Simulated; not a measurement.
# CsHgN3O6, a composed functional: a self-consistent calculation at fixed positions

Program: an electronic-structure code (development build), plane waves with its own PAW datasets. The cell is strained, with displaced atoms. It was generated, and needn't be a real material.

## Input

Lengths are in Å, energies in eV and positions fractional. Keys for the starting density, mixing and convergence are left out.

```yaml
crystal:
  lattice:
    - [5.558908, -0.008129, -0.061477]
    - [-0.008129, 5.447559, -0.063773]
    - [-0.061477, -0.063773, 5.632986]
  atoms:
    - { symbol: Cs, position: [0.010581, 0.999996, 0.998253] }
    - { symbol: Hg, position: [0.496218, 0.504368, 0.50776] }
    - { symbol: "N", position: [0.000693, 0.498466, 0.502829] }
    - { symbol: "N", position: [0.502712, 0.003382, 0.506106] }
    - { symbol: "N", position: [0.502321, 0.499382, 0.995643] }
    - { symbol: O, position: [0.998352, 0.240068, 0.502639] }
    - { symbol: O, position: [0.000189, 0.766806, 0.504674] }
    - { symbol: O, position: [0.504221, 0.997801, 0.237445] }
    - { symbol: O, position: [0.501524, 0.999632, 0.756038] }
    - { symbol: O, position: [0.239995, 0.501608, 0.000615] }
    - { symbol: O, position: [0.757604, 0.493042, 0.997552] }
kpoints:
  mp_grid: { grid: [3, 4, 3], shift: [0.5, 0.0, 0.0] }
magnetization:
  spin_polarized: false
scf:
  occupations: { method: fermi_dirac }
  lower_state_search: "off"
hamiltonian:
  pseudopotentials: { kind: paw }
  xc: { exchange: rpw86, correlation: pbe }
basis:
  ecutwfc: 420
```

## Result

- Free energy: -24201.3713 eV per cell, -2200.1247 eV per atom (its zero depends on the PAW datasets)
- Energy extrapolated to zero smearing: -24201.1103 eV per cell
- Valence electrons: 80
- k-points at the start of the run: 19
- Spin: not polarised

Electrons near each atom are the smooth valence density's integral over a sphere (radii in Å: Cs 1.40, Hg 1.40, N 1.02, O 0.95). The spheres may overlap, only waves up to 11 Å⁻¹ are summed, and the values aren't ionic charges.

| Atom | Electrons |
|---|---|
| Cs 1 | 6.69 |
| Hg 2 | 18.43 |
| N 3 | 4.92 |
| N 4 | 4.84 |
| N 5 | 4.89 |
| O 6 | 5.53 |
| O 7 | 5.46 |
| O 8 | 5.41 |
| O 9 | 5.54 |
| O 10 | 5.47 |
| O 11 | 5.51 |

Long-wave Fourier components of the smooth valence density, as its integral over the cell times exp(-iG·r), in electrons:

| h k l | d, Å | Re | Im |
|---|---|---|---|
| 0 0 1 | 5.631 | -14.5 | 1.55 |
| 1 0 0 | 5.558 | -14.6 | -0.47 |
| 0 1 0 | 5.447 | -14.1 | 0.22 |
| 1 0 -1 | 4.000 | 6.03 | 0.65 |
| 0 1 -1 | 3.961 | 5.77 | 0.32 |
| 1 0 1 | 3.913 | 5.88 | -0.61 |
| 1 -1 0 | 3.897 | 5.81 | 0.71 |
| 1 1 0 | 3.884 | 6.46 | -0.16 |
| 0 1 1 | 3.870 | 5.57 | -1.20 |
| 1 1 -1 | 3.246 | -1.65 | -0.98 |
| 1 -1 1 | 3.206 | -1.75 | -0.32 |
| 1 -1 -1 | 3.203 | -2.24 | -1.57 |
| 1 1 1 | 3.150 | -1.63 | 0.30 |
| 0 0 2 | 2.815 | 31.1 | -1.84 |

This state isn't known to be the ground state.
